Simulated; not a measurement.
# Ag3ZnN, r2SCAN: a self-consistent calculation at fixed positions

Program: an electronic-structure code (development build), plane waves with its own PAW datasets. The cell is a known structure type with other elements put in, then strained and with its atoms displaced. It was generated, and needn't be a real material.

## Input

Lengths are in Å, energies in eV and positions fractional. Keys for the starting density, mixing and convergence are left out.

```yaml
crystal:
  lattice:
    - [4.234433, 0.025994, 0.044253]
    - [0.025994, 4.186736, 0.013222]
    - [0.044253, 0.013222, 4.367106]
  atoms:
    - { symbol: Ag, position: [0.003417, 0.499023, 0.479427] }
    - { symbol: Ag, position: [0.559479, 0.02778, 0.47956] }
    - { symbol: Ag, position: [0.473426, 0.535665, 0.998415] }
    - { symbol: Zn, position: [0.003787, 0.095021, 0.990395] }
    - { symbol: "N", position: [0.513235, 0.492112, 0.468742] }
kpoints:
  mp_grid: { grid: [4, 4, 4], shift: [0.5, 0.5, 0.0] }
magnetization:
  spin_polarized: false
scf:
  occupations: { method: fermi_dirac }
  lower_state_search: "off"
hamiltonian:
  pseudopotentials: { kind: paw }
  xc: r2scan
basis:
  ecutwfc: 500
```

## Result

- Free energy: -26518.6958 eV per cell, -5303.7392 eV per atom (its zero depends on the PAW datasets)
- Energy extrapolated to zero smearing: -26518.6797 eV per cell
- Valence electrons: 74
- k-points at the start of the run: 32
- Spin: not polarised

Electrons near each atom are the smooth valence density's integral over a sphere (radii in Å: Ag 1.40, Zn 1.40, N 1.02). The spheres may overlap, only waves up to 11 Å⁻¹ are summed, and the values aren't ionic charges.

| Atom | Electrons |
|---|---|
| Ag 1 | 18.29 |
| Ag 2 | 18.35 |
| Ag 3 | 18.21 |
| Zn 4 | 11.13 |
| N 5 | 4.96 |

Long-wave Fourier components of the smooth valence density, as its integral over the cell times exp(-iG·r), in electrons:

| h k l | d, Å | Re | Im |
|---|---|---|---|
| 0 0 1 | 4.366 | -9.33 | -4.02 |
| 1 0 0 | 4.234 | -8.26 | 2.80 |
| 0 1 0 | 4.186 | -11.0 | -5.06 |
| 1 0 1 | 3.071 | -1.02 | -6.09 |
| 0 1 1 | 3.031 | -1.96 | 1.52 |
| 0 1 -1 | 3.013 | -1.82 | -0.48 |
| 1 0 -1 | 3.009 | -2.28 | -7.84 |
| 1 1 0 | 2.995 | -0.57 | 1.06 |
| 1 -1 0 | 2.959 | -2.88 | 11.7 |
| 1 1 1 | 2.492 | 35.0 | -8.14 |
| 1 -1 1 | 2.461 | 34.3 | 8.72 |
| 1 1 -1 | 2.449 | 32.4 | -12.9 |
| 1 -1 -1 | 2.438 | 34.1 | 3.38 |
| 0 0 2 | 2.183 | 36.5 | 6.66 |

This state isn't known to be the ground state.
